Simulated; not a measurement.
# Mn2As2Zn, PBE: a self-consistent calculation at fixed positions

Program: an electronic-structure code (development build), plane waves with its own PAW datasets. The cell is disordered. It was generated, and needn't be a real material.

## Input

Lengths are in Å, energies in eV and positions fractional. Keys for the starting density, mixing and convergence are left out.

```yaml
crystal:
  lattice:
    - [4.880762, -0.481446, 0.614237]
    - [-0.19735, 4.501852, -1.352022]
    - [-0.773005, 0.574538, 4.169145]
  atoms:
    - { symbol: Mn, position: [0.564272, 0.877816, 0.720792] }
    - { symbol: Mn, position: [0.025057, 0.288889, 0.648139] }
    - { symbol: As, position: [0.380248, 0.126949, 0.245359] }
    - { symbol: As, position: [0.236251, 0.60015, 0.209876] }
    - { symbol: Zn, position: [0.728066, 0.529514, 0.101222] }
kpoints:
  mp_grid: { grid: [4, 4, 4], shift: [0.0, 0.5, 0.0] }
magnetization:
  spin_polarized: false
scf:
  occupations: { method: fermi_dirac }
  lower_state_search: "off"
hamiltonian:
  pseudopotentials: { kind: paw }
  xc: pbe
basis:
  ecutwfc: 420
```

## Result

- Free energy: -20823.5823 eV per cell, -4164.7165 eV per atom (its zero depends on the PAW datasets)
- Energy extrapolated to zero smearing: -20823.4011 eV per cell
- Valence electrons: 72
- k-points at the start of the run: 32
- Spin: not polarised

Electrons near each atom are the smooth valence density's integral over a sphere (radii in Å: Mn 1.40, As 1.40, Zn 1.40). The spheres may overlap, only waves up to 11 Å⁻¹ are summed, and the values aren't ionic charges.

| Atom | Electrons |
|---|---|
| Mn 1 | 14.14 |
| Mn 2 | 14.07 |
| As 3 | 14.16 |
| As 4 | 14.25 |
| Zn 5 | 11.31 |

Long-wave Fourier components of the smooth valence density, as its integral over the cell times exp(-iG·r), in electrons:

| h k l | d, Å | Re | Im |
|---|---|---|---|
| 1 0 0 | 4.847 | -8.62 | -7.90 |
| 0 1 0 | 4.577 | -5.21 | -3.18 |
| 0 0 1 | 4.214 | 1.67 | -7.44 |
| 1 -1 0 | 3.681 | -10.2 | 10.6 |
| 0 1 -1 | 3.379 | -9.35 | -4.10 |
| 1 0 -1 | 3.346 | 9.69 | -1.94 |
| 1 1 0 | 3.060 | -19.2 | -12.6 |
| 1 0 1 | 3.037 | -19.7 | 10.3 |
| 0 1 1 | 2.881 | -7.71 | 17.8 |
| 1 -1 1 | 2.849 | -22.5 | -12.1 |
| 1 -1 -1 | 2.701 | 25.1 | -12.1 |
| 1 1 -1 | 2.701 | -9.39 | 8.61 |
| 2 0 0 | 2.424 | -0.22 | -4.17 |
| 2 -1 0 | 2.325 | 7.21 | 15.2 |

This state isn't known to be the ground state.
